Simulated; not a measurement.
# SiI2, a composed functional: a self-consistent calculation at fixed positions

Program: an electronic-structure code (development build), plane waves with its own PAW datasets. The cell is a known structure type with other elements put in, then strained and with its atoms displaced. It was generated, and needn't be a real material.

## Input

Lengths are in Å, energies in eV and positions fractional. Keys for the starting density, mixing and convergence are left out.

```yaml
crystal:
  lattice:
    - [1.99335, 3.56228, 0.012654]
    - [-2.055, 3.597873, -0.100953]
    - [0.186776, -0.083814, 6.556969]
  atoms:
    - { symbol: Si, position: [0.013449, 0.109601, 0.996167] }
    - { symbol: I, position: [0.451729, 0.316808, 0.242564] }
    - { symbol: I, position: [0.604727, 0.742018, 0.764554] }
kpoints:
  mp_grid: { grid: [5, 5, 3], shift: [0.5, 0.5, 0.0] }
magnetization:
  spin_polarized: false
scf:
  occupations: { method: fermi_dirac }
  lower_state_search: "off"
hamiltonian:
  pseudopotentials: { kind: paw }
  xc: { exchange: slater, correlation: lyp }
basis:
  ecutwfc: 420
```

## Result

- Free energy: -15176.5011 eV per cell, -5058.8337 eV per atom (its zero depends on the PAW datasets)
- Energy extrapolated to zero smearing: -15176.4973 eV per cell
- Valence electrons: 38
- k-points at the start of the run: 38
- Spin: not polarised

Electrons near each atom are the smooth valence density's integral over a sphere (radii in Å: Si 1.40, I 1.40). The spheres may overlap, only waves up to 11 Å⁻¹ are summed, and the values aren't ionic charges.

| Atom | Electrons |
|---|---|
| Si 1 | 3.13 |
| I 2 | 15.12 |
| I 3 | 15.12 |

Long-wave Fourier components of the smooth valence density, as its integral over the cell times exp(-iG·r), in electrons:

| h k l | d, Å | Re | Im |
|---|---|---|---|
| 0 0 1 | 6.548 | 5.01 | 0.01 |
| 1 1 0 | 3.579 | -4.17 | 0.98 |
| 0 1 0 | 3.545 | -4.11 | 0.07 |
| 1 0 0 | 3.496 | -18.4 | 3.42 |
| 0 0 2 | 3.274 | -20.1 | 1.03 |
| 0 1 -1 | 3.201 | 21.0 | -4.05 |
| 1 1 -1 | 3.173 | -18.8 | 6.09 |
| 1 0 1 | 3.132 | -9.63 | 2.12 |
| 1 1 1 | 3.109 | 19.1 | -8.14 |
| 0 1 1 | 3.040 | -18.8 | 3.47 |
| 1 0 -1 | 3.038 | 9.02 | -1.37 |
| 0 1 -2 | 2.482 | 6.53 | -1.23 |
| 1 1 -2 | 2.446 | 1.93 | -0.88 |
| 1 0 2 | 2.435 | 13.5 | -2.96 |

This state isn't known to be the ground state.
